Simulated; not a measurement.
# Ca2Na2C3O9, a composed functional: a self-consistent calculation at fixed positions

Program: an electronic-structure code (development build), plane waves with its own PAW datasets. The cell is strained, with displaced atoms. It was generated, and needn't be a real material.

## Input

Lengths are in Å, energies in eV and positions fractional. Keys for the starting density, mixing and convergence are left out.

```yaml
crystal:
  lattice:
    - [-5.087178, -0.004373, 0.008336]
    - [-0.010865, -5.561854, 3.637856]
    - [-0.001112, 5.629373, 3.74265]
  atoms:
    - { symbol: Ca, position: [0.501034, 0.780042, 0.222181] }
    - { symbol: Ca, position: [0.501941, 0.215521, 0.779242] }
    - { symbol: Na, position: [0.000143, 0.918149, 0.93105] }
    - { symbol: Na, position: [0.506347, 0.607663, 0.615215] }
    - { symbol: C, position: [0.012641, 0.869001, 0.467111] }
    - { symbol: C, position: [0.008531, 0.466678, 0.866752] }
    - { symbol: O, position: [0.983953, 0.883457, 0.275631] }
    - { symbol: O, position: [0.014238, 0.281311, 0.879079] }
    - { symbol: O, position: [0.777413, 0.869383, 0.56087] }
    - { symbol: O, position: [0.227249, 0.559548, 0.867401] }
    - { symbol: O, position: [0.231272, 0.872905, 0.553548] }
    - { symbol: O, position: [0.769617, 0.559213, 0.875217] }
    - { symbol: C, position: [0.500321, 0.223119, 0.224734] }
    - { symbol: O, position: [0.488158, 0.033077, 0.043131] }
    - { symbol: O, position: [0.48437, 0.211465, 0.414044] }
    - { symbol: O, position: [0.491574, 0.409135, 0.201218] }
kpoints:
  mp_grid: { grid: [4, 3, 3], shift: [0.0, 0.0, 0.5] }
magnetization:
  spin_polarized: false
scf:
  occupations: { method: fermi_dirac, width: 0.0528 }
  lower_state_search: "off"
hamiltonian:
  pseudopotentials: { kind: paw }
  xc: { exchange: rpbe, correlation: lda }
basis:
  ecutwfc: 420
```

## Result

- Free energy: -12663.3212 eV per cell, -791.4576 eV per atom (its zero depends on the PAW datasets)
- Energy extrapolated to zero smearing: -12663.3212 eV per cell
- Valence electrons: 104
- k-points at the start of the run: 19
- Spin: not polarised

Electrons near each atom are the smooth valence density's integral over a sphere (radii in Å: Ca 1.40, Na 1.40, C 1.06, O 0.95). The spheres may overlap, only waves up to 11 Å⁻¹ are summed, and the values aren't ionic charges.

| Atom | Electrons |
|---|---|
| Ca 1 | 8.40 |
| Ca 2 | 8.37 |
| Na 3 | 8.23 |
| Na 4 | 8.37 |
| C 5 | 5.67 |
| C 6 | 5.88 |
| O 7 | 5.90 |
| O 8 | 6.01 |
| O 9 | 5.92 |
| O 10 | 6.03 |
| O 11 | 6.05 |
| O 12 | 5.92 |
| C 13 | 5.47 |
| O 14 | 5.88 |
| O 15 | 5.94 |
| O 16 | 5.95 |

Long-wave Fourier components of the smooth valence density, as the integral over the cell of the density times exp(-iG·r), in electrons:

| h k l | d, Å | Re | Im |
|---|---|---|---|
| 0 0 1 | 6.214 | 6.54 | 7.97 |
| 0 1 0 | 6.109 | 6.16 | 8.48 |
| 0 1 -1 | 5.595 | -9.85 | 1.50 |
| 1 0 0 | 5.087 | -14.9 | -1.08 |
| 1 0 1 | 3.940 | 8.88 | 10.8 |
| 1 0 -1 | 3.933 | 8.94 | -11.3 |
| 1 1 0 | 3.916 | 7.20 | 11.5 |
| 1 -1 0 | 3.902 | 10.5 | -11.7 |
| 1 1 -1 | 3.767 | -11.4 | 0.23 |
| 1 -1 1 | 3.761 | -11.1 | -0.48 |
| 0 1 1 | 3.690 | -2.12 | -18.9 |
| 0 1 -2 | 3.354 | 0.01 | 10.9 |
| 0 2 -1 | 3.304 | -1.38 | -9.39 |
| 0 0 2 | 3.107 | -1.17 | 9.18 |

This state isn't known to be the ground state.
